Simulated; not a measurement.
# SeRb2Zr6, PBE +U: a self-consistent calculation at fixed positions

Program: an electronic-structure code (development build), plane waves with its own PAW datasets. The cell is a known structure type with other elements put in, at an estimated volume. It was generated, and needn't be a real material.

## Input

Lengths are in Å, energies in eV and positions fractional. Keys for the starting density, mixing and convergence are left out.

```yaml
crystal:
  lattice:
    - [0.0, 4.632118, 4.632118]
    - [4.632118, 0.0, 4.632118]
    - [4.632118, 4.632118, 0.0]
  atoms:
    - { symbol: Se, position: [0.0, 0.0, 0.0] }
    - { symbol: Rb, position: [0.25, 0.25, 0.25] }
    - { symbol: Rb, position: [0.75, 0.75, 0.75] }
    - { symbol: Zr, position: [0.76, 0.24, 0.24] }
    - { symbol: Zr, position: [0.24, 0.76, 0.24] }
    - { symbol: Zr, position: [0.24, 0.76, 0.76] }
    - { symbol: Zr, position: [0.76, 0.24, 0.76] }
    - { symbol: Zr, position: [0.24, 0.24, 0.76] }
    - { symbol: Zr, position: [0.76, 0.76, 0.24] }
kpoints:
  mp_grid: { grid: [4, 4, 4], shift: [0.0, 0.0, 0.0] }
magnetization:
  spin_polarized: false
scf:
  occupations: { method: fermi_dirac }
  lower_state_search: "off"
hamiltonian:
  pseudopotentials: { kind: paw }
  xc: pbe
  hubbard:
    projectors: all-electron-ortho-atomic
    sites: [{ species: Zr, l: d, u_eff: 7.11 }]
basis:
  ecutwfc: 420
```

## Result

- Free energy: -37047.8589 eV per cell, -4116.4288 eV per atom (its zero depends on the PAW datasets)
- Energy extrapolated to zero smearing: -37047.7500 eV per cell
- Valence electrons: 106
- k-points at the start of the run: 8
- Spin: not polarised

Electrons near each atom are the smooth valence density's integral over a sphere (radii in Å: Se 1.40, Rb 1.40, Zr 1.40). The spheres may overlap, only waves up to 11 Å⁻¹ are summed, and the values aren't ionic charges.

| Atom | Electrons |
|---|---|
| Se 1 | 17.33 |
| Rb 2 | 7.68 |
| Rb 3 | 7.68 |
| Zr 4 | 10.38 |
| Zr 5 | 10.38 |
| Zr 6 | 10.38 |
| Zr 7 | 10.38 |
| Zr 8 | 10.38 |
| Zr 9 | 10.38 |

Eigenvalues of the Hubbard occupation matrices (for one spin):

- Zr 4 4d: 0.05 0.25 0.37 0.37 0.63
- Zr 5 4d: 0.05 0.25 0.37 0.37 0.63
- Zr 6 4d: 0.05 0.25 0.37 0.37 0.63
- Zr 7 4d: 0.05 0.25 0.37 0.37 0.63
- Zr 8 4d: 0.05 0.25 0.37 0.37 0.63
- Zr 9 4d: 0.05 0.25 0.37 0.37 0.63

Long-wave Fourier components of the smooth valence density, as its integral over the cell times exp(-iG·r), in electrons:

| h k l | d, Å | Re | Im |
|---|---|---|---|
| 0 0 1 | 5.349 | 17.6 | 0.00 |
| 0 1 0 | 5.349 | 17.6 | 0.00 |
| 1 0 0 | 5.349 | 17.6 | 0.00 |
| 1 1 1 | 5.349 | 17.6 | 0.00 |
| 0 1 1 | 4.632 | 18.5 | 0.00 |
| 1 0 1 | 4.632 | 18.5 | 0.00 |
| 1 1 0 | 4.632 | 18.5 | 0.00 |
| 0 1 -1 | 3.275 | 7.75 | 0.00 |
| 1 0 -1 | 3.275 | 7.75 | 0.00 |
| 1 1 2 | 3.275 | 7.75 | 0.00 |
| 1 -1 0 | 3.275 | 7.75 | 0.00 |
| 1 2 1 | 3.275 | 7.75 | 0.00 |
| 2 1 1 | 3.275 | 7.75 | 0.00 |
| 0 1 2 | 2.793 | 9.68 | 0.00 |

A later search on this cell and these settings reached a lower state, so the state above isn't the ground state.
